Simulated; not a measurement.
# I6CoSn, revPBE: a self-consistent calculation at fixed positions

Program: an electronic-structure code (development build), plane waves with its own PAW datasets. The cell is a known structure type with other elements put in, at an estimated volume. It was generated, and needn't be a real material.

## Input

Lengths are in Å, energies in eV and positions fractional. Keys for the starting density, mixing and convergence are left out.

```yaml
crystal:
  lattice:
    - [7.481146, 0.0, 0.0]
    - [-3.740573, 6.478865, 0.0]
    - [0.0, -4.319239, 6.667609]
  atoms:
    - { symbol: I, position: [0.421, 0.23, 0.249] }
    - { symbol: I, position: [0.019, 0.44, 0.249] }
    - { symbol: I, position: [0.809, 0.828, 0.249] }
    - { symbol: I, position: [0.579, 0.77, 0.751] }
    - { symbol: I, position: [0.981, 0.56, 0.751] }
    - { symbol: I, position: [0.191, 0.172, 0.751] }
    - { symbol: Co, position: [0.5, 0.0, 0.5] }
    - { symbol: Sn, position: [0.0, 0.0, 0.0] }
kpoints:
  mp_grid: { grid: [3, 4, 3], shift: [0.0, 0.5, 0.5] }
magnetization:
  spin_polarized: false
scf:
  occupations: { method: fermi_dirac, width: 0.0724 }
  lower_state_search: "off"
hamiltonian:
  pseudopotentials: { kind: paw }
  xc: revpbe
basis:
  ecutwfc: 420
```

## Result

- Free energy: -56273.9184 eV per cell, -7034.2398 eV per atom (its zero depends on the PAW datasets)
- Energy extrapolated to zero smearing: -56273.7751 eV per cell
- Valence electrons: 133
- k-points at the start of the run: 18
- Spin: not polarised

Electrons near each atom are the smooth valence density's integral over a sphere (radii in Å: I 1.40, Co 1.39, Sn 1.40). The spheres may overlap, only waves up to 11 Å⁻¹ are summed, and the values aren't ionic charges.

| Atom | Electrons |
|---|---|
| I 1 | 15.05 |
| I 2 | 15.05 |
| I 3 | 15.05 |
| I 4 | 15.05 |
| I 5 | 15.05 |
| I 6 | 15.05 |
| Co 7 | 15.62 |
| Sn 8 | 12.13 |

Long-wave Fourier components of the smooth valence density, as its integral over the cell times exp(-iG·r), in electrons:

| h k l | d, Å | Re | Im |
|---|---|---|---|
| 0 0 1 | 6.668 | -2.94 | 0.00 |
| 0 1 -1 | 6.164 | 10.4 | 0.00 |
| 1 0 0 | 6.164 | 10.4 | 0.00 |
| 1 -1 0 | 6.164 | 10.4 | 0.00 |
| 1 0 -1 | 5.438 | 17.0 | 0.00 |
| 1 -1 1 | 5.438 | 17.0 | 0.00 |
| 0 1 0 | 5.438 | 17.0 | 0.00 |
| 0 1 -2 | 3.959 | 31.9 | 0.00 |
| 1 0 1 | 3.959 | 31.9 | 0.00 |
| 1 -1 -1 | 3.959 | 31.9 | 0.00 |
| 1 1 -1 | 3.741 | -8.55 | 0.00 |
| 1 -2 1 | 3.741 | -8.55 | 0.00 |
| 2 -1 0 | 3.741 | -8.55 | 0.00 |
| 1 0 -2 | 3.404 | -15.2 | 0.00 |

This state isn't known to be the ground state.
